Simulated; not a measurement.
# H2, r2SCAN: a self-consistent calculation at fixed positions

Program: an electronic-structure code (development build), plane waves with its own PAW datasets. The system is an isolated atom, molecule or cluster in a periodic box.

## Input

Lengths are in Å, energies in eV and positions fractional. Keys for the starting density, mixing and convergence are left out.

```yaml
crystal:
  lattice:
    - [11.293197, 0.0, 0.0]
    - [0.0, 9.245176, 0.0]
    - [0.0, 0.0, 10.465937]
  atoms:
    - { symbol: H, position: [0.211879, 0.09687, 0.931327] }
    - { symbol: H, position: [0.263822, 0.124154, 0.904516] }
kpoints:
  mp_grid: { grid: [1, 1, 1], shift: [0.0, 0.0, 0.0] }
magnetization:
  spin_polarized: false
scf:
  occupations: { method: fermi_dirac }
  lower_state_search: "off"
hamiltonian:
  pseudopotentials: { kind: paw }
  xc: r2scan
basis:
  ecutwfc: 500
```

## Result

- Free energy: -31.8528 eV per cell, -15.9264 eV per atom (its zero depends on the PAW datasets)
- Energy extrapolated to zero smearing: -31.8528 eV per cell
- Valence electrons: 2
- k-points at the start of the run: 1
- Spin: not polarised

Electrons near each atom are the smooth valence density's integral over a sphere (radii in Å: H 0.66). The spheres may overlap, only waves up to 11 Å⁻¹ are summed, and the values aren't ionic charges.

| Atom | Electrons |
|---|---|
| H 1 | 0.84 |
| H 2 | 0.84 |

Long-wave Fourier components of the smooth valence density, as its integral over the cell times exp(-iG·r), in electrons:

| h k l | d, Å | Re | Im |
|---|---|---|---|
| 1 0 0 | 11.293 | 0.15 | -1.92 |
| 0 0 1 | 10.466 | 1.67 | 0.95 |
| 0 1 0 | 9.245 | 1.46 | -1.22 |
| 1 0 1 | 7.676 | 1.04 | -1.55 |
| 1 0 -1 | 7.676 | -0.78 | -1.66 |
| 1 1 0 | 7.154 | -1.05 | -1.48 |
| 1 -1 0 | 7.154 | 1.29 | -1.32 |
| 0 1 1 | 6.929 | 1.81 | -0.33 |
| 0 1 -1 | 6.929 | 0.64 | -1.71 |
| 1 1 1 | 5.906 | -0.18 | -1.76 |
| 1 1 -1 | 5.906 | -1.57 | -0.73 |
| 1 -1 1 | 5.906 | 1.71 | -0.50 |
| 1 -1 -1 | 5.906 | 0.45 | -1.71 |
| 2 0 0 | 5.647 | -1.69 | -0.26 |

This state isn't known to be the ground state.
